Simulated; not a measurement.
# ThIn3, PBE with spin-orbit coupling: a self-consistent calculation at fixed positions

Program: an electronic-structure code (development build), plane waves with its own PAW datasets. The cell matches entry 1539567 of the Crystallography Open Database, at 0.995 times its volume per atom.

## Input

Lengths are in Å, energies in eV and positions fractional. Keys for the starting density, mixing and convergence are left out.

```yaml
crystal:
  lattice:
    - [4.951314, 0.0, 0.0]
    - [0.0, 4.951314, 0.0]
    - [0.0, 0.0, 4.951314]
  atoms:
    - { symbol: Th, position: [0.0, 0.0, 0.0] }
    - { symbol: In, position: [0.0, 0.5, 0.5] }
    - { symbol: In, position: [0.5, 0.0, 0.5] }
    - { symbol: In, position: [0.5, 0.5, 0.0] }
kpoints:
  mp_grid: { grid: [4, 4, 4], shift: [0.0, 0.0, 0.0] }
magnetization:
  noncollinear: true
  spin_orbit: true
scf:
  occupations: { method: fermi_dirac }
hamiltonian:
  pseudopotentials: { kind: paw_fr }
  xc: pbe
basis:
  ecutwfc: 420
```

## Result

- Free energy: -30107.4077 eV per cell, -7526.8519 eV per atom (its zero depends on the PAW datasets)
- Energy extrapolated to zero smearing: -30107.3454 eV per cell
- Valence electrons: 51
- k-points at the start of the run: 10
- Spin: spinor wavefunctions, with every site's spin moment under 0.01 μB

Electrons near each atom are the smooth valence density's integral over a sphere (radii in Å: Th 1.40, In 1.40). The spheres may overlap, only waves up to 11 Å⁻¹ are summed, and the values aren't ionic charges.

| Atom | Electrons |
|---|---|
| Th 1 | 8.41 |
| In 2 | 11.38 |
| In 3 | 11.38 |
| In 4 | 11.38 |

Long-wave Fourier components of the smooth valence density, as its integral over the cell times exp(-iG·r), in electrons:

| h k l | d, Å | Re | Im |
|---|---|---|---|
| 0 0 1 | 4.951 | -2.81 | 0.00 |
| 0 1 0 | 4.951 | -2.81 | 0.00 |
| 1 0 0 | 4.951 | -2.81 | 0.00 |
| 0 1 1 | 3.501 | -3.67 | 0.00 |
| 0 1 -1 | 3.501 | -3.67 | 0.00 |
| 1 0 1 | 3.501 | -3.67 | 0.00 |
| 1 0 -1 | 3.501 | -3.67 | 0.00 |
| 1 1 0 | 3.501 | -3.67 | 0.00 |
| 1 -1 0 | 3.501 | -3.67 | 0.00 |
| 1 1 1 | 2.859 | 24.9 | 0.00 |
| 1 1 -1 | 2.859 | 24.9 | 0.00 |
| 1 -1 1 | 2.859 | 24.9 | 0.00 |
| 1 -1 -1 | 2.859 | 24.9 | 0.00 |
| 0 0 2 | 2.476 | 21.0 | 0.00 |

This state isn't known to be the ground state.
